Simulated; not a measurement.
# Th4Bi8, a composed functional: a self-consistent calculation at fixed positions

Program: an electronic-structure code (development build), plane waves with its own PAW datasets. The cell is a known structure type with other elements put in, at an estimated volume. It was generated, and needn't be a real material.

## Input

Lengths are in Å, energies in eV and positions fractional. Keys for the starting density, mixing and convergence are left out.

```yaml
crystal:
  lattice:
    - [6.669022, 0.0, 0.0]
    - [-3.334511, 5.775543, 0.0]
    - [0.0, 0.0, 10.892778]
  atoms:
    - { symbol: Th, position: [0.3333, 0.6667, 0.058] }
    - { symbol: Th, position: [0.6666, 0.3333, 0.558] }
    - { symbol: Th, position: [0.3333, 0.6667, 0.442] }
    - { symbol: Th, position: [0.6667, 0.3334, 0.942] }
    - { symbol: Bi, position: [0.833, 0.666, 0.25] }
    - { symbol: Bi, position: [0.167, 0.833, 0.75] }
    - { symbol: Bi, position: [0.334, 0.167, 0.25] }
    - { symbol: Bi, position: [0.167, 0.334, 0.75] }
    - { symbol: Bi, position: [0.833, 0.167, 0.25] }
    - { symbol: Bi, position: [0.666, 0.833, 0.75] }
    - { symbol: Bi, position: [0.0, 0.0, 0.0] }
    - { symbol: Bi, position: [0.0, 0.0, 0.5] }
kpoints:
  mp_grid: { grid: [3, 3, 2], shift: [0.0, 0.0, 0.0] }
magnetization:
  spin_polarized: false
scf:
  occupations: { method: gaussian, width: 0.0667 }
  lower_state_search: "off"
hamiltonian:
  pseudopotentials: { kind: paw }
  xc: { exchange: r2scan, correlation: pbe }
basis:
  ecutwfc: 500
```

## Result

- Free energy: -152241.0580 eV per cell, -12686.7548 eV per atom (its zero depends on the PAW datasets)
- Energy extrapolated to zero smearing: -152241.0391 eV per cell
- Valence electrons: 168
- k-points at the start of the run: 8
- Spin: not polarised

Electrons near each atom are the smooth valence density's integral over a sphere (radii in Å: Th 1.40, Bi 1.40). The spheres may overlap, only waves up to 11 Å⁻¹ are summed, and the values aren't ionic charges.

| Atom | Electrons |
|---|---|
| Th 1 | 8.34 |
| Th 2 | 8.34 |
| Th 3 | 8.34 |
| Th 4 | 8.34 |
| Bi 5 | 12.79 |
| Bi 6 | 12.79 |
| Bi 7 | 12.79 |
| Bi 8 | 12.79 |
| Bi 9 | 12.79 |
| Bi 10 | 12.79 |
| Bi 11 | 12.80 |
| Bi 12 | 12.80 |

Long-wave Fourier components of the smooth valence density, as the integral over the cell of the density times exp(-iG·r), in electrons:

| h k l | d, Å | Re | Im |
|---|---|---|---|
| 0 1 0 | 5.776 | 19.9 | 0.00 |
| 1 0 0 | 5.776 | 19.9 | 0.00 |
| 1 -1 0 | 5.776 | 19.9 | -0.01 |
| 0 0 2 | 5.446 | -23.9 | 0.00 |
| 0 1 1 | 5.103 | -11.0 | 0.00 |
| 0 1 -1 | 5.103 | 10.9 | 0.00 |
| 1 0 1 | 5.103 | 11.0 | 0.00 |
| 1 0 -1 | 5.103 | -10.9 | 0.00 |
| 1 -1 1 | 5.103 | -11.0 | 0.00 |
| 1 -1 -1 | 5.103 | 11.0 | 0.00 |
| 0 1 2 | 3.962 | 1.59 | 0.00 |
| 0 1 -2 | 3.962 | 1.59 | 0.00 |
| 1 0 2 | 3.962 | 1.59 | 0.00 |
| 1 0 -2 | 3.962 | 1.59 | 0.00 |

This state isn't known to be the ground state.
